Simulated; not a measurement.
# C8Ca4, r2SCAN: a self-consistent calculation at fixed positions

Program: an electronic-structure code (development build), plane waves with its own PAW datasets. The cell is strained, with displaced atoms. It was generated, and needn't be a real material.

## Input

Lengths are in Å, energies in eV and positions fractional. Keys for the starting density, mixing and convergence are left out.

```yaml
crystal:
  lattice:
    - [4.29218963, 5.75504041, -0.12846517]
    - [4.3841451, -5.83557417, 0.0788422]
    - [0.19801731, 0.29557367, -3.86760909]
  atoms:
    - { symbol: C, position: [0.31975658, 0.06160183, 0.7950321] }
    - { symbol: C, position: [0.69380269, 0.95311984, 0.20138593] }
    - { symbol: Ca, position: [0.51039215, 0.25795324, 0.29654628] }
    - { symbol: Ca, position: [0.48005536, 0.76124957, 0.75382034] }
    - { symbol: Ca, position: [0.9900839, 0.76988726, 0.25027038] }
    - { symbol: Ca, position: [0.01548192, 0.2343488, 0.76024017] }
    - { symbol: C, position: [0.1944443, 0.93212092, 0.66082165] }
    - { symbol: C, position: [0.79148124, 0.04611015, 0.34263191] }
    - { symbol: C, position: [0.74206682, 0.41791992, 0.68553942] }
    - { symbol: C, position: [0.24511718, 0.57918867, 0.32328274] }
    - { symbol: C, position: [0.75397728, 0.55924166, 0.82195425] }
    - { symbol: C, position: [0.25102268, 0.41974452, 0.22026774] }
kpoints:
  mp_grid: { grid: [3, 3, 5], shift: [0.5, 0.5, 0.0] }
magnetization:
  spin_polarized: false
scf:
  occupations: { method: fermi_dirac }
  lower_state_search: "off"
hamiltonian:
  pseudopotentials: { kind: paw }
  xc: r2scan
basis:
  ecutwfc: 500
```

## Result

- Free energy: -9296.0331 eV per cell, -774.6694 eV per atom (its zero depends on the PAW datasets)
- Energy extrapolated to zero smearing: -9296.0331 eV per cell
- Valence electrons: 72
- k-points at the start of the run: 23
- Spin: not polarised

Electrons near each atom are the smooth valence density's integral over a sphere (radii in Å: C 1.06, Ca 1.40). The spheres may overlap, only waves up to 11 Å⁻¹ are summed, and the values aren't ionic charges.

| Atom | Electrons |
|---|---|
| C 1 | 4.27 |
| C 2 | 4.93 |
| Ca 3 | 8.46 |
| Ca 4 | 8.38 |
| Ca 5 | 8.44 |
| Ca 6 | 8.37 |
| C 7 | 4.31 |
| C 8 | 4.94 |
| C 9 | 4.61 |
| C 10 | 4.31 |
| C 11 | 4.57 |
| C 12 | 4.32 |

Long-wave Fourier components of the smooth valence density, as its integral over the cell times exp(-iG·r), in electrons:

| h k l | d, Å | Re | Im |
|---|---|---|---|
| 0 1 0 | 7.003 | 2.91 | -0.40 |
| 1 0 0 | 6.853 | -0.63 | -0.47 |
| 1 -1 0 | 5.770 | 0.15 | -0.53 |
| 1 1 0 | 4.330 | 1.67 | 0.88 |
| 0 0 1 | 3.861 | -3.54 | 0.05 |
| 1 -2 0 | 3.545 | 0.21 | 3.04 |
| 1 0 1 | 3.521 | 1.54 | 0.29 |
| 0 2 0 | 3.501 | -10.2 | 2.55 |
| 2 -1 0 | 3.486 | 5.38 | 0.14 |
| 2 0 0 | 3.427 | 5.02 | -0.06 |
| 0 1 -1 | 3.396 | -1.29 | 1.22 |
| 0 1 1 | 3.366 | -0.15 | 1.84 |
| 1 -1 1 | 3.359 | -3.00 | 0.00 |
| 1 0 -1 | 3.226 | -0.86 | 0.96 |

This state isn't known to be the ground state.
